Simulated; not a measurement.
# Sc3SnB, r2SCAN: a self-consistent calculation at fixed positions

Program: an electronic-structure code (development build), plane waves with its own PAW datasets. The cell is strained, with displaced atoms. It was generated, and needn't be a real material.

## Input

Lengths are in Å, energies in eV and positions fractional. Keys for the starting density, mixing and convergence are left out.

```yaml
crystal:
  lattice:
    - [4.577074, -0.023501, 0.034043]
    - [-0.023501, 4.520701, 0.024957]
    - [0.034043, 0.024957, 4.536843]
  atoms:
    - { symbol: Sc, position: [0.998715, 0.471917, 0.451461] }
    - { symbol: Sc, position: [0.467337, 0.999844, 0.500981] }
    - { symbol: Sc, position: [0.519009, 0.517517, 0.011248] }
    - { symbol: Sn, position: [0.979684, 0.000111, 0.038493] }
    - { symbol: B, position: [0.520994, 0.45491, 0.532674] }
kpoints:
  mp_grid: { grid: [4, 4, 4], shift: [0.5, 0.5, 0.0] }
magnetization:
  spin_polarized: false
scf:
  occupations: { method: fermi_dirac }
  lower_state_search: "off"
hamiltonian:
  pseudopotentials: { kind: paw }
  xc: r2scan
basis:
  ecutwfc: 500
```

## Result

- Free energy: -12619.5265 eV per cell, -2523.9053 eV per atom (its zero depends on the PAW datasets)
- Energy extrapolated to zero smearing: -12619.5098 eV per cell
- Valence electrons: 50
- k-points at the start of the run: 32
- Spin: not polarised

Electrons near each atom are the smooth valence density's integral over a sphere (radii in Å: Sc 1.40, Sn 1.40, B 1.15). The spheres may overlap, only waves up to 11 Å⁻¹ are summed, and the values aren't ionic charges.

| Atom | Electrons |
|---|---|
| Sc 1 | 9.71 |
| Sc 2 | 9.75 |
| Sc 3 | 9.69 |
| Sn 4 | 12.44 |
| B 5 | 3.11 |

Long-wave Fourier components of the smooth valence density, as its integral over the cell times exp(-iG·r), in electrons:

| h k l | d, Å | Re | Im |
|---|---|---|---|
| 1 0 0 | 4.577 | 0.28 | 1.08 |
| 0 0 1 | 4.536 | 0.19 | -5.17 |
| 0 1 0 | 4.520 | 0.39 | -1.24 |
| 1 0 1 | 3.246 | 4.04 | -1.07 |
| 1 -1 0 | 3.233 | 3.88 | 0.07 |
| 0 1 1 | 3.220 | 2.90 | 2.37 |
| 1 1 0 | 3.199 | 3.76 | -2.70 |
| 1 0 -1 | 3.198 | 3.38 | 6.90 |
| 0 1 -1 | 3.184 | 3.28 | 2.27 |
| 1 1 1 | 2.637 | 21.8 | 1.32 |
| 1 -1 1 | 2.636 | 22.9 | 1.33 |
| 1 -1 -1 | 2.630 | 21.6 | 1.83 |
| 1 1 -1 | 2.592 | 21.9 | 1.77 |
| 2 0 0 | 2.288 | 20.6 | 2.16 |

This state isn't known to be the ground state.
